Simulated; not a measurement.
# F6NiTa, r2SCAN: a self-consistent calculation at fixed positions

Program: an electronic-structure code (development build), plane waves with its own PAW datasets. The cell is disordered. It was generated, and needn't be a real material.

## Input

Lengths are in Å, energies in eV and positions fractional. Keys for the starting density, mixing and convergence are left out.

```yaml
crystal:
  lattice:
    - [4.826022, -0.16064, -0.411673]
    - [0.194926, 5.54827, 0.324432]
    - [-0.248519, -0.084806, 4.977793]
  atoms:
    - { symbol: F, position: [0.622735, 0.773101, 0.099333] }
    - { symbol: F, position: [0.276612, 0.951328, 0.625786] }
    - { symbol: F, position: [0.308674, 0.67996, 0.319827] }
    - { symbol: F, position: [0.501766, 0.205619, 0.874645] }
    - { symbol: F, position: [0.63601, 0.200783, 0.277979] }
    - { symbol: F, position: [0.76713, 0.061654, 0.650735] }
    - { symbol: Ni, position: [0.124042, 0.202383, 0.187644] }
    - { symbol: Ta, position: [0.8618, 0.567015, 0.645199] }
kpoints:
  mp_grid: { grid: [4, 3, 4], shift: [0.5, 0.5, 0.0] }
magnetization:
  spin_polarized: false
scf:
  occupations: { method: fermi_dirac, width: 0.0353 }
  lower_state_search: "off"
hamiltonian:
  pseudopotentials: { kind: paw }
  xc: r2scan
basis:
  ecutwfc: 500
```

## Result

- Free energy: -20628.6540 eV per cell, -2578.5818 eV per atom (its zero depends on the PAW datasets)
- Energy extrapolated to zero smearing: -20628.6323 eV per cell
- Valence electrons: 73
- k-points at the start of the run: 24
- Spin: not polarised

Electrons near each atom are the smooth valence density's integral over a sphere (radii in Å: F 0.96, Ni 1.38, Ta 1.40). The spheres may overlap, only waves up to 11 Å⁻¹ are summed, and the values aren't ionic charges.

| Atom | Electrons |
|---|---|
| F 1 | 6.51 |
| F 2 | 6.52 |
| F 3 | 6.52 |
| F 4 | 6.49 |
| F 5 | 6.52 |
| F 6 | 6.53 |
| Ni 7 | 16.54 |
| Ta 8 | 10.05 |

Long-wave Fourier components of the smooth valence density, as its integral over the cell times exp(-iG·r), in electrons:

| h k l | d, Å | Re | Im |
|---|---|---|---|
| 0 1 0 | 5.557 | 10.2 | -12.0 |
| 0 0 1 | 4.936 | -1.93 | -8.92 |
| 1 0 0 | 4.803 | -0.85 | -0.70 |
| 0 1 1 | 3.765 | -6.75 | -7.40 |
| 1 0 -1 | 3.699 | 8.04 | 0.11 |
| 1 1 0 | 3.638 | -7.18 | -9.29 |
| 1 -1 0 | 3.630 | -1.37 | 1.32 |
| 0 1 -1 | 3.620 | 8.94 | -8.08 |
| 1 0 1 | 3.233 | -16.4 | -3.36 |
| 1 -1 -1 | 3.119 | -5.54 | 15.5 |
| 1 1 -1 | 3.040 | 1.26 | 0.37 |
| 1 1 1 | 2.828 | -17.5 | -3.96 |
| 0 2 0 | 2.778 | -15.8 | -20.3 |
| 1 -1 1 | 2.762 | 28.2 | -4.72 |

This state isn't known to be the ground state.
